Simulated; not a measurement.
# Cu10Tb2, PBE: a self-consistent calculation at fixed positions

Program: an electronic-structure code (development build), plane waves with its own PAW datasets. The cell is strained, with displaced atoms. It was generated, and needn't be a real material.

## Input

Lengths are in Å, energies in eV and positions fractional. Keys for the starting density, mixing and convergence are left out.

```yaml
crystal:
  lattice:
    - [5.095169, -0.022766, -0.129066]
    - [-2.567301, 4.333598, 0.095122]
    - [-0.209893, 0.057441, 8.147049]
  atoms:
    - { symbol: Cu, position: [0.492958, 0.996877, 0.238411] }
    - { symbol: Cu, position: [0.469307, 0.0021, 0.763586] }
    - { symbol: Cu, position: [0.5048, 0.509101, 0.244265] }
    - { symbol: Cu, position: [0.488782, 0.468397, 0.748456] }
    - { symbol: Cu, position: [0.993685, 0.499808, 0.241271] }
    - { symbol: Cu, position: [0.011532, 0.485188, 0.762127] }
    - { symbol: Tb, position: [0.981086, 0.01259, 0.998931] }
    - { symbol: Tb, position: [0.991492, 0.967637, 0.494288] }
    - { symbol: Cu, position: [0.324596, 0.675832, 0.997705] }
    - { symbol: Cu, position: [0.320569, 0.689, 0.516536] }
    - { symbol: Cu, position: [0.654875, 0.34523, 0.002274] }
    - { symbol: Cu, position: [0.660141, 0.326534, 0.500888] }
kpoints:
  mp_grid: { grid: [4, 4, 3], shift: [0.5, 0.0, 0.5] }
magnetization:
  spin_polarized: false
scf:
  occupations: { method: fermi_dirac }
  lower_state_search: "off"
hamiltonian:
  pseudopotentials: { kind: paw }
  xc: pbe
basis:
  ecutwfc: 420
```

## Result

- Free energy: -86130.6585 eV per cell, -7177.5549 eV per atom (its zero depends on the PAW datasets)
- Energy extrapolated to zero smearing: -86129.7368 eV per cell
- Valence electrons: 228
- k-points at the start of the run: 24
- Spin: not polarised

Electrons near each atom are the smooth valence density's integral over a sphere (radii in Å: Cu 1.40, Tb 1.40). The spheres may overlap, only waves up to 11 Å⁻¹ are summed, and the values aren't ionic charges.

| Atom | Electrons |
|---|---|
| Cu 1 | 18.78 |
| Cu 2 | 18.86 |
| Cu 3 | 18.74 |
| Cu 4 | 18.78 |
| Cu 5 | 18.77 |
| Cu 6 | 18.82 |
| Tb 7 | 16.90 |
| Tb 8 | 16.94 |
| Cu 9 | 18.83 |
| Cu 10 | 18.70 |
| Cu 11 | 18.82 |
| Cu 12 | 18.70 |

Long-wave Fourier components of the smooth valence density, as its integral over the cell times exp(-iG·r), in electrons:

| h k l | d, Å | Re | Im |
|---|---|---|---|
| 0 0 1 | 8.139 | 5.86 | 1.45 |
| 1 -1 0 | 4.402 | -39.6 | -6.97 |
| 1 0 0 | 4.370 | -36.7 | -4.69 |
| 0 1 0 | 4.322 | -34.7 | -0.20 |
| 0 0 2 | 4.069 | -3.92 | -2.74 |
| 1 -1 -1 | 3.958 | -1.30 | 6.01 |
| 1 0 -1 | 3.910 | -9.41 | 1.25 |
| 0 1 1 | 3.839 | 1.75 | -4.07 |
| 0 1 -1 | 3.795 | -6.89 | -2.71 |
| 1 0 1 | 3.792 | 5.86 | -0.50 |
| 1 -1 1 | 3.792 | -0.33 | 3.58 |
| 1 -1 -2 | 3.067 | 19.0 | -1.25 |
| 1 0 -2 | 3.034 | 24.7 | 0.89 |
| 0 1 2 | 2.983 | 27.0 | 9.29 |

This state isn't known to be the ground state.
